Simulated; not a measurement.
# Cl6I5Sb, PBE: a self-consistent calculation at fixed positions

Program: an electronic-structure code (development build), plane waves with its own PAW datasets. The cell is a known structure type with other elements put in, then strained and with its atoms displaced. It was generated, and needn't be a real material.

## Input

Lengths are in Å, energies in eV and positions fractional. Keys for the starting density, mixing and convergence are left out.

```yaml
crystal:
  lattice:
    - [7.40262, -0.15455, -0.050737]
    - [1.000927, 7.14953, -0.081431]
    - [0.924447, 0.029856, 7.890509]
  atoms:
    - { symbol: Cl, position: [0.727324, 0.706093, 0.448237] }
    - { symbol: Cl, position: [0.253676, 0.305862, 0.553692] }
    - { symbol: Cl, position: [0.857535, 0.218928, 0.474255] }
    - { symbol: Cl, position: [0.139977, 0.76996, 0.495052] }
    - { symbol: I, position: [0.502395, 0.24964, 0.904649] }
    - { symbol: I, position: [0.508273, 0.740253, 0.082648] }
    - { symbol: Sb, position: [0.973901, 0.50996, 0.498943] }
    - { symbol: I, position: [0.647212, 0.224255, 0.173759] }
    - { symbol: I, position: [0.350526, 0.767096, 0.851133] }
    - { symbol: I, position: [0.998877, 0.007909, 0.019626] }
    - { symbol: Cl, position: [0.105936, 0.488385, 0.183601] }
    - { symbol: Cl, position: [0.904714, 0.528275, 0.81314] }
kpoints:
  mp_grid: { grid: [3, 3, 3], shift: [0.0, 0.0, 0.5] }
magnetization:
  spin_polarized: false
scf:
  occupations: { method: fermi_dirac }
  lower_state_search: "off"
hamiltonian:
  pseudopotentials: { kind: paw }
  xc: pbe
basis:
  ecutwfc: 420
```

## Result

- Free energy: -50527.3820 eV per cell, -4210.6152 eV per atom (its zero depends on the PAW datasets)
- Energy extrapolated to zero smearing: -50527.3720 eV per cell
- Valence electrons: 142
- k-points at the start of the run: 14
- Spin: not polarised

Electrons near each atom are the smooth valence density's integral over a sphere (radii in Å: Cl 1.28, I 1.40, Sb 1.40). The spheres may overlap, only waves up to 11 Å⁻¹ are summed, and the values aren't ionic charges.

| Atom | Electrons |
|---|---|
| Cl 1 | 6.27 |
| Cl 2 | 6.18 |
| Cl 3 | 6.20 |
| Cl 4 | 6.22 |
| I 5 | 15.13 |
| I 6 | 15.33 |
| Sb 7 | 13.17 |
| I 8 | 15.06 |
| I 9 | 15.26 |
| I 10 | 14.95 |
| Cl 11 | 6.14 |
| Cl 12 | 6.15 |

Long-wave Fourier components of the smooth valence density, as its integral over the cell times exp(-iG·r), in electrons:

| h k l | d, Å | Re | Im |
|---|---|---|---|
| 0 0 1 | 7.897 | 25.1 | -3.30 |
| 1 0 0 | 7.309 | -3.20 | 2.68 |
| 0 1 0 | 7.169 | -8.97 | 0.95 |
| 1 0 1 | 5.682 | -16.2 | -4.94 |
| 1 1 0 | 5.449 | 11.9 | -0.02 |
| 0 1 -1 | 5.319 | 31.3 | 3.24 |
| 0 1 1 | 5.297 | 17.1 | -1.32 |
| 1 0 -1 | 5.094 | -49.2 | -0.43 |
| 1 -1 0 | 4.841 | -24.4 | -0.35 |
| 1 1 1 | 4.658 | 35.8 | -3.93 |
| 1 1 -1 | 4.330 | 25.8 | 2.33 |
| 1 -1 1 | 4.273 | 16.3 | 3.22 |
| 1 -1 -1 | 3.995 | -1.71 | 4.11 |
| 0 0 2 | 3.948 | 32.4 | 1.21 |

This state isn't known to be the ground state.
